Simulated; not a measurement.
# Se3Lu4, r2SCAN: a self-consistent calculation at fixed positions

Program: an electronic-structure code (development build), plane waves with its own PAW datasets. The cell is a crystal's, with a point defect. It was generated, and needn't be a real material.

## Input

Lengths are in Å, energies in eV and positions fractional. Keys for the starting density, mixing and convergence are left out.

```yaml
crystal:
  lattice:
    - [-2.849338, -0.003894, 2.848377]
    - [2.87153, -5.731705, 2.878358]
    - [2.867104, 5.719491, 2.858356]
  atoms:
    - { symbol: Se, position: [0.99537, 0.277198, 0.787331] }
    - { symbol: Se, position: [0.46516, 0.243184, 0.260206] }
    - { symbol: Se, position: [0.511537, 0.73794, 0.737439] }
    - { symbol: Lu, position: [0.027686, 0.001602, 0.981584] }
    - { symbol: Lu, position: [0.998166, 0.504617, 0.501087] }
    - { symbol: Lu, position: [0.493739, 0.003577, 0.49175] }
    - { symbol: Lu, position: [0.484867, 0.504964, 0.030362] }
kpoints:
  mp_grid: { grid: [5, 3, 3], shift: [0.0, 0.5, 0.5] }
magnetization:
  spin_polarized: false
scf:
  occupations: { method: fermi_dirac }
  lower_state_search: "off"
hamiltonian:
  pseudopotentials: { kind: paw }
  xc: r2scan
basis:
  ecutwfc: 500
```

## Result

- Free energy: -75418.7179 eV per cell, -10774.1026 eV per atom (its zero depends on the PAW datasets)
- Energy extrapolated to zero smearing: -75418.6576 eV per cell
- Valence electrons: 148
- k-points at the start of the run: 23
- Spin: not polarised

Electrons near each atom are the smooth valence density's integral over a sphere (radii in Å: Se 1.40, Lu 1.40). The spheres may overlap, only waves up to 11 Å⁻¹ are summed, and the values aren't ionic charges.

| Atom | Electrons |
|---|---|
| Se 1 | 15.24 |
| Se 2 | 15.28 |
| Se 3 | 15.22 |
| Lu 4 | 22.80 |
| Lu 5 | 22.80 |
| Lu 6 | 22.74 |
| Lu 7 | 22.76 |

Long-wave Fourier components of the smooth valence density, as its integral over the cell times exp(-iG·r), in electrons:

| h k l | d, Å | Re | Im |
|---|---|---|---|
| 0 1 0 | 6.630 | -2.97 | -13.7 |
| 0 0 1 | 6.611 | 0.77 | 11.3 |
| 0 1 -1 | 5.726 | 14.2 | -4.59 |
| 0 1 1 | 4.057 | -13.2 | -1.62 |
| 1 0 0 | 4.029 | -12.4 | -7.36 |
| 0 2 -1 | 3.458 | 1.98 | 14.5 |
| 0 1 -2 | 3.450 | -6.06 | -1.71 |
| 1 1 0 | 3.444 | -5.04 | -14.3 |
| 1 0 -1 | 3.442 | 8.15 | -22.1 |
| 1 -1 0 | 3.442 | 1.18 | 8.99 |
| 1 0 1 | 3.438 | 0.61 | 13.7 |
| 0 2 0 | 3.315 | 38.3 | -2.19 |
| 0 0 2 | 3.306 | 37.0 | 4.00 |
| 1 1 -1 | 3.298 | 36.6 | -5.57 |

This state isn't known to be the ground state.
